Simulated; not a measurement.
# C8Ga8, RPBE: a self-consistent calculation at fixed positions

Program: an electronic-structure code (development build), plane waves with its own PAW datasets. The cell is a known structure type with other elements put in, then strained and with its atoms displaced. It was generated, and needn't be a real material.

## Input

Lengths are in Å, energies in eV and positions fractional. Keys for the starting density, mixing and convergence are left out.

```yaml
crystal:
  lattice:
    - [10.105569, 0.124537, 0.120281]
    - [0.068567, 5.74606, 0.023007]
    - [-0.458969, 0.016498, 5.600406]
  atoms:
    - { symbol: C, position: [0.419918, 0.306044, 0.839541] }
    - { symbol: C, position: [0.080452, 0.782325, 0.694401] }
    - { symbol: C, position: [0.59736, 0.67919, 0.140195] }
    - { symbol: C, position: [0.913013, 0.1736, 0.344125] }
    - { symbol: Ga, position: [0.357926, 0.842544, 0.747541] }
    - { symbol: Ga, position: [0.138791, 0.312606, 0.759805] }
    - { symbol: Ga, position: [0.65495, 0.21779, 0.235085] }
    - { symbol: Ga, position: [0.841927, 0.742176, 0.232497] }
    - { symbol: Ga, position: [0.355298, 0.378966, 0.350534] }
    - { symbol: Ga, position: [0.141585, 0.862917, 0.195985] }
    - { symbol: Ga, position: [0.653998, 0.619594, 0.660206] }
    - { symbol: Ga, position: [0.858847, 0.100684, 0.796411] }
    - { symbol: C, position: [0.590226, 0.128289, 0.750825] }
    - { symbol: C, position: [0.912588, 0.644324, 0.769283] }
    - { symbol: C, position: [0.39951, 0.857968, 0.231879] }
    - { symbol: C, position: [0.077057, 0.351252, 0.201995] }
kpoints:
  mp_grid: { grid: [2, 3, 3], shift: [0.5, 0.5, 0.0] }
magnetization:
  spin_polarized: false
scf:
  occupations: { method: cold, width: 0.07 }
  lower_state_search: "off"
hamiltonian:
  pseudopotentials: { kind: paw }
  xc: rpbe
basis:
  ecutwfc: 420
```

## Result

- Free energy: -32289.6370 eV per cell, -2018.1023 eV per atom (its zero depends on the PAW datasets)
- Energy extrapolated to zero smearing: -32289.6374 eV per cell
- Valence electrons: 136
- k-points at the start of the run: 9
- Spin: not polarised

Electrons near each atom are the smooth valence density's integral over a sphere (radii in Å: C 1.06, Ga 1.40). The spheres may overlap, only waves up to 11 Å⁻¹ are summed, and the values aren't ionic charges.

| Atom | Electrons |
|---|---|
| C 1 | 3.07 |
| C 2 | 3.13 |
| C 3 | 3.05 |
| C 4 | 3.08 |
| Ga 5 | 11.46 |
| Ga 6 | 11.47 |
| Ga 7 | 11.48 |
| Ga 8 | 11.55 |
| Ga 9 | 11.46 |
| Ga 10 | 11.47 |
| Ga 11 | 11.49 |
| Ga 12 | 11.53 |
| C 13 | 3.09 |
| C 14 | 3.13 |
| C 15 | 3.04 |
| C 16 | 3.05 |

Long-wave Fourier components of the smooth valence density, as its integral over the cell times exp(-iG·r), in electrons:

| h k l | d, Å | Re | Im |
|---|---|---|---|
| 1 0 0 | 10.079 | 1.45 | 2.40 |
| 0 1 0 | 5.745 | 3.66 | 1.39 |
| 0 0 1 | 5.605 | -0.16 | 1.46 |
| 1 0 -1 | 5.051 | 4.22 | 0.31 |
| 1 1 0 | 5.045 | 7.11 | 2.66 |
| 2 0 0 | 5.040 | -12.1 | 0.34 |
| 1 -1 0 | 4.939 | 10.0 | -0.72 |
| 1 0 1 | 4.759 | 10.5 | 1.43 |
| 0 1 1 | 4.027 | 12.0 | 2.31 |
| 0 1 -1 | 3.997 | 8.03 | 0.19 |
| 2 0 -1 | 3.885 | 4.39 | -6.63 |
| 2 1 0 | 3.836 | -7.90 | 6.51 |
| 1 1 -1 | 3.804 | -20.4 | 6.83 |
| 1 -1 -1 | 3.783 | 12.9 | 1.65 |

This state isn't known to be the ground state.
